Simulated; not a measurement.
# IrO6Ba2Sr, PBE: a self-consistent calculation at fixed positions

Program: an electronic-structure code (development build), plane waves with its own PAW datasets. The cell is a known structure type with other elements put in, then strained and with its atoms displaced. It was generated, and needn't be a real material.

## Input

Lengths are in Å, energies in eV and positions fractional. Keys for the starting density, mixing and convergence are left out.

```yaml
crystal:
  lattice:
    - [0.071891, 4.282522, 4.208081]
    - [4.206954, 0.068549, 4.211423]
    - [4.237741, 4.31665, 0.037763]
  atoms:
    - { symbol: Ir, position: [0.497217, 0.488695, 0.517018] }
    - { symbol: O, position: [0.734216, 0.270752, 0.272586] }
    - { symbol: O, position: [0.265858, 0.738782, 0.260603] }
    - { symbol: O, position: [0.257698, 0.750416, 0.737309] }
    - { symbol: O, position: [0.734331, 0.258947, 0.735059] }
    - { symbol: O, position: [0.258089, 0.266494, 0.746254] }
    - { symbol: O, position: [0.723626, 0.749097, 0.266583] }
    - { symbol: Ba, position: [0.252051, 0.260043, 0.247514] }
    - { symbol: Ba, position: [0.756083, 0.738468, 0.764145] }
    - { symbol: Sr, position: [0.01356, 0.985407, 0.006977] }
kpoints:
  mp_grid: { grid: [4, 4, 4], shift: [0.0, 0.0, 0.0] }
magnetization:
  spin_polarized: false
scf:
  occupations: { method: fermi_dirac }
  lower_state_search: "off"
hamiltonian:
  pseudopotentials: { kind: paw }
  xc: pbe
basis:
  ecutwfc: 420
```

## Result

- Free energy: -30787.6920 eV per cell, -3078.7692 eV per atom (its zero depends on the PAW datasets)
- Energy extrapolated to zero smearing: -30787.5613 eV per cell
- Valence electrons: 83
- k-points at the start of the run: 36
- Spin: not polarised

Electrons near each atom are the smooth valence density's integral over a sphere (radii in Å: Ir 1.40, O 0.95, Ba 1.40, Sr 1.40). The spheres may overlap, only waves up to 11 Å⁻¹ are summed, and the values aren't ionic charges.

| Atom | Electrons |
|---|---|
| Ir 1 | 16.46 |
| O 2 | 5.66 |
| O 3 | 5.64 |
| O 4 | 5.66 |
| O 5 | 5.65 |
| O 6 | 5.68 |
| O 7 | 5.63 |
| Ba 8 | 7.35 |
| Ba 9 | 7.35 |
| Sr 10 | 8.68 |

Long-wave Fourier components of the smooth valence density, as its integral over the cell times exp(-iG·r), in electrons:

| h k l | d, Å | Re | Im |
|---|---|---|---|
| 1 1 1 | 4.934 | -9.58 | 0.08 |
| 0 0 1 | 4.875 | -8.18 | 1.07 |
| 0 1 0 | 4.829 | -8.92 | -0.12 |
| 1 0 0 | 4.823 | -9.03 | -0.95 |
| 1 0 1 | 4.264 | 18.6 | -1.27 |
| 1 1 0 | 4.191 | 18.6 | 0.91 |
| 0 1 1 | 4.185 | 18.6 | 0.49 |
| 1 1 2 | 3.024 | 12.6 | -2.30 |
| 2 1 1 | 3.001 | 12.5 | -1.98 |
| 0 1 -1 | 2.977 | 11.9 | 2.43 |
| 1 2 1 | 2.976 | 12.3 | 2.59 |
| 1 -1 0 | 2.951 | 11.9 | -1.31 |
| 1 0 -1 | 2.947 | 12.1 | -0.41 |
| 2 1 2 | 2.588 | -3.97 | 0.44 |

This state isn't known to be the ground state.
